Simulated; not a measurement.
# Pb2Ti2O6, PBE +U: a self-consistent calculation at fixed positions

Program: an electronic-structure code (development build), plane waves with its own PAW datasets. The cell matches entry 2107526 of the Crystallography Open Database, at 1.033 times its volume per atom.

## Input

Lengths are in Å, energies in eV and positions fractional. Keys for the starting density, mixing and convergence are left out.

```yaml
crystal:
  lattice:
    - [3.98619698, 3.98619698, 0.0]
    - [0.0, 3.98619698, 4.08384288]
    - [3.98619698, 0.0, 4.08384288]
  atoms:
    - { symbol: Pb, position: [0.0, 0.0, 0.0] }
    - { symbol: Pb, position: [0.5, 0.5, 0.5] }
    - { symbol: Ti, position: [0.2375, 0.2625, 0.2625] }
    - { symbol: Ti, position: [0.7375, 0.7625, 0.7625] }
    - { symbol: O, position: [0.464, 0.036, 0.036] }
    - { symbol: O, position: [0.964, 0.536, 0.536] }
    - { symbol: O, position: [0.464, 0.536, 0.036] }
    - { symbol: O, position: [0.964, 0.036, 0.536] }
    - { symbol: O, position: [0.464, 0.036, 0.536] }
    - { symbol: O, position: [0.964, 0.536, 0.036] }
kpoints:
  mp_grid: { grid: [4, 4, 4], shift: [0.0, 0.0, 0.0] }
magnetization:
  spin_polarized: true
scf:
  occupations: { method: fermi_dirac }
hamiltonian:
  pseudopotentials: { kind: paw }
  xc: pbe
  hubbard:
    projectors: all-electron-ortho-atomic
    sites: [{ species: Ti, l: d, u_eff: 4.01 }]
basis:
  ecutwfc: 420
```

## Result

- Free energy: -32217.9872 eV per cell, -3221.7987 eV per atom (its zero depends on the PAW datasets)
- Energy extrapolated to zero smearing: -32217.9872 eV per cell
- Valence electrons: 88
- k-points at the start of the run: 13
- Spin: collinear, with every site's spin moment under 0.01 μB

Electrons near each atom are the smooth valence density's integral over a sphere (radii in Å: Pb 1.40, Ti 1.40, O 0.95). The spheres may overlap, only waves up to 11 Å⁻¹ are summed, and the values aren't ionic charges.

| Atom | Electrons |
|---|---|
| Pb 1 | 11.78 |
| Pb 2 | 11.78 |
| Ti 3 | 11.63 |
| Ti 4 | 11.63 |
| O 5 | 5.69 |
| O 6 | 5.69 |
| O 7 | 5.69 |
| O 8 | 5.69 |
| O 9 | 5.69 |
| O 10 | 5.69 |

Long-wave Fourier components of the smooth valence density, as its integral over the cell times exp(-iG·r), in electrons:

| h k l | d, Å | Re | Im |
|---|---|---|---|
| 0 1 1 | 4.084 | -7.36 | 7.16 |
| 1 0 1 | 3.986 | -8.57 | 0.00 |
| 1 1 0 | 3.986 | -8.57 | 0.00 |
| 1 0 -1 | 2.853 | 19.7 | -1.71 |
| 1 1 2 | 2.853 | 19.7 | 1.71 |
| 1 2 1 | 2.853 | 19.7 | 1.71 |
| 1 -1 0 | 2.853 | 19.7 | -1.71 |
| 0 1 -1 | 2.819 | 18.7 | 0.00 |
| 2 1 1 | 2.819 | 18.7 | 0.00 |
| 0 0 2 | 2.320 | 19.4 | -7.89 |
| 0 2 0 | 2.320 | 19.4 | -7.89 |
| 2 0 0 | 2.320 | 19.4 | 7.89 |
| 2 2 2 | 2.320 | 19.4 | -7.89 |
| 0 2 2 | 2.042 | 29.7 | -17.8 |

This state isn't known to be the ground state.
